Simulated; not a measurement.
# Ca2Al4, PBE: a self-consistent calculation at fixed positions

Program: an electronic-structure code (development build), plane waves with its own PAW datasets. The cell is strained, with displaced atoms. It was generated, and needn't be a real material.

## Input

Lengths are in Å, energies in eV and positions fractional. Keys for the starting density, mixing and convergence are left out.

```yaml
crystal:
  lattice:
    - [0.009809, 4.006781, 3.867231]
    - [3.989571, -0.044983, 3.922024]
    - [3.979553, 4.051555, -0.034965]
  atoms:
    - { symbol: Ca, position: [0.134599, 0.133499, 0.09788] }
    - { symbol: Ca, position: [0.883667, 0.897806, 0.847721] }
    - { symbol: Al, position: [0.497706, 0.486451, 0.516115] }
    - { symbol: Al, position: [0.023232, 0.520873, 0.476203] }
    - { symbol: Al, position: [0.490452, 0.521458, 0.002175] }
    - { symbol: Al, position: [0.497141, 0.0143, 0.494663] }
kpoints:
  mp_grid: { grid: [4, 4, 4], shift: [0.0, 0.0, 0.5] }
magnetization:
  spin_polarized: false
scf:
  occupations: { method: fermi_dirac }
  lower_state_search: "off"
hamiltonian:
  pseudopotentials: { kind: paw }
  xc: pbe
basis:
  ecutwfc: 420
```

## Result

- Free energy: -5785.5155 eV per cell, -964.2526 eV per atom (its zero depends on the PAW datasets)
- Energy extrapolated to zero smearing: -5785.4676 eV per cell
- Valence electrons: 32
- k-points at the start of the run: 32
- Spin: not polarised

Electrons near each atom are the smooth valence density's integral over a sphere (radii in Å: Ca 1.40, Al 1.40). The spheres may overlap, only waves up to 11 Å⁻¹ are summed, and the values aren't ionic charges.

| Atom | Electrons |
|---|---|
| Ca 1 | 8.54 |
| Ca 2 | 8.52 |
| Al 3 | 2.09 |
| Al 4 | 2.10 |
| Al 5 | 2.06 |
| Al 6 | 2.08 |

Long-wave Fourier components of the smooth valence density, as the integral over the cell of the density times exp(-iG·r), in electrons:

| h k l | d, Å | Re | Im |
|---|---|---|---|
| 0 1 0 | 4.638 | 7.93 | -0.95 |
| 0 0 1 | 4.622 | 7.28 | 1.67 |
| 1 1 1 | 4.569 | -7.05 | -0.56 |
| 1 0 0 | 4.553 | 7.41 | -0.99 |
| 1 0 1 | 4.051 | -0.03 | -0.13 |
| 0 1 1 | 3.980 | 0.64 | 0.31 |
| 1 1 0 | 3.911 | 0.59 | 0.38 |
| 0 1 -1 | 2.846 | 10.2 | -2.77 |
| 1 1 2 | 2.839 | -10.4 | -2.06 |
| 1 -1 0 | 2.839 | 10.6 | 0.46 |
| 1 2 1 | 2.797 | -10.4 | 1.03 |
| 2 1 1 | 2.783 | -10.4 | 0.35 |
| 1 0 -1 | 2.783 | 10.2 | -2.24 |
| 1 -1 1 | 2.447 | 6.31 | 1.35 |

This state isn't known to be the ground state.
